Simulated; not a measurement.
# Cs4Co4Cl12, a composed functional +U: a self-consistent calculation at fixed positions

Program: an electronic-structure code (development build), plane waves with its own PAW datasets. The cell is a slab in vacuum. It was generated, and needn't be a real material.

## Input

Lengths are in Å, energies in eV and positions fractional. Keys for the starting density, mixing and convergence are left out.

```yaml
crystal:
  lattice:
    - [9.35345, 0.0, 0.0]
    - [1.140328, 9.536215, 0.0]
    - [0.0, 0.0, 14.615638]
  atoms:
    - { symbol: Cs, position: [0.659566, 0.956231, 0.196985], spin: 0.0 }
    - { symbol: Cs, position: [0.019433, 0.352722, 0.41109], spin: 0.0 }
    - { symbol: Cs, position: [0.775284, 0.436125, 0.06321], spin: 0.0 }
    - { symbol: Cs, position: [0.17355, 0.846454, 0.295881], spin: 0.0 }
    - { symbol: Co, position: [0.984536, 0.052045, 0.029791], spin: 3.0 }
    - { symbol: Co, position: [0.438437, 0.399444, 0.242789], spin: -3.0 }
    - { symbol: Co, position: [0.184851, 0.259272, 0.120315], spin: 3.0 }
    - { symbol: Co, position: [0.625415, 0.59269, 0.3599], spin: -3.0 }
    - { symbol: Cl, position: [0.32168, 0.966285, 0.103071], spin: 0.0 }
    - { symbol: Cl, position: [0.627858, 0.339161, 0.310743], spin: 0.0 }
    - { symbol: Cl, position: [0.468344, 0.298247, 0.0893], spin: 0.0 }
    - { symbol: Cl, position: [0.811652, 0.633252, 0.30064], spin: 0.0 }
    - { symbol: Cl, position: [0.476925, 0.604428, 0.186958], spin: 0.0 }
    - { symbol: Cl, position: [0.851916, 0.973782, 0.411385], spin: 0.0 }
    - { symbol: Cl, position: [0.174464, 0.459905, 0.213792], spin: 0.0 }
    - { symbol: Cl, position: [0.540824, 0.848463, 0.401717], spin: 0.0 }
    - { symbol: Cl, position: [0.978068, 0.121151, 0.192549], spin: 0.0 }
    - { symbol: Cl, position: [0.365256, 0.498354, 0.375482], spin: 0.0 }
    - { symbol: Cl, position: [0.984657, 0.774132, 0.082133], spin: 0.0 }
    - { symbol: Cl, position: [0.316474, 0.172673, 0.273861], spin: 0.0 }
kpoints:
  mp_grid: { grid: [2, 2, 1], shift: [0.0, 0.0, 0.0] }
magnetization:
  spin_polarized: true
scf:
  occupations: { method: fermi_dirac }
hamiltonian:
  pseudopotentials: { kind: paw }
  xc: { exchange: r2scan, correlation: pbe }
  hubbard:
    projectors: all-electron-ortho-atomic
    sites: [{ species: Co, l: d, u_eff: 3.62 }]
basis:
  ecutwfc: 500
```

## Result

- Free energy: -56286.6982 eV per cell, -2814.3349 eV per atom (its zero depends on the PAW datasets)
- Energy extrapolated to zero smearing: -56286.5985 eV per cell
- Valence electrons: 188
- k-points at the start of the run: 4
- Spin: collinear
- Total spin moment of the cell: about -1.3 μB

Electrons near each atom are the smooth valence density's integral over a sphere (radii in Å: Cs 1.40, Co 1.39, Cl 1.28). The spheres may overlap, only waves up to 11 Å⁻¹ are summed, and the values aren't ionic charges. The spin moments are the program's own, from other spheres that don't overlap.

| Atom | Electrons | Spin moment, μB |
|---|---|---|
| Cs 1 | 6.69 | 0.00 |
| Cs 2 | 6.68 | 0.00 |
| Cs 3 | 6.67 | 0.00 |
| Cs 4 | 6.69 | 0.00 |
| Co 5 | 15.81 | 1.89 |
| Co 6 | 16.72 | -2.47 |
| Co 7 | 15.60 | 2.71 |
| Co 8 | 16.11 | -2.54 |
| Cl 9 | 6.15 | 0.06 |
| Cl 10 | 6.43 | -0.06 |
| Cl 11 | 6.25 | 0.00 |
| Cl 12 | 6.42 | -0.04 |
| Cl 13 | 6.32 | -0.05 |
| Cl 14 | 6.08 | -0.38 |
| Cl 15 | 6.29 | 0.01 |
| Cl 16 | 6.15 | -0.19 |
| Cl 17 | 6.21 | -0.01 |
| Cl 18 | 6.32 | -0.02 |
| Cl 19 | 6.17 | 0.00 |
| Cl 20 | 6.24 | 0.07 |

Long-wave Fourier components of the smooth valence density, as its integral over the cell times exp(-iG·r), in electrons:

| h k l | d, Å | Re | Im |
|---|---|---|---|
| 0 0 1 | 14.616 | 21.4 | -131 |
| 0 1 0 | 9.536 | -14.1 | -22.9 |
| 1 0 0 | 9.287 | -7.24 | -7.42 |
| 0 1 1 | 7.987 | 6.39 | -2.27 |
| 0 1 -1 | 7.987 | 36.5 | -45.4 |
| 1 0 1 | 7.839 | 13.8 | 3.12 |
| 1 0 -1 | 7.839 | 34.1 | -37.1 |
| 0 0 2 | 7.308 | -24.6 | -7.66 |
| 1 1 0 | 7.087 | 12.7 | -9.11 |
| 1 1 1 | 6.377 | 5.51 | -1.51 |
| 1 1 -1 | 6.377 | 7.17 | 6.69 |
| 1 -1 0 | 6.290 | 64.7 | 4.04 |
| 0 1 2 | 5.801 | 0.21 | -17.5 |
| 0 1 -2 | 5.801 | 55.2 | 22.2 |

This state isn't known to be the ground state.
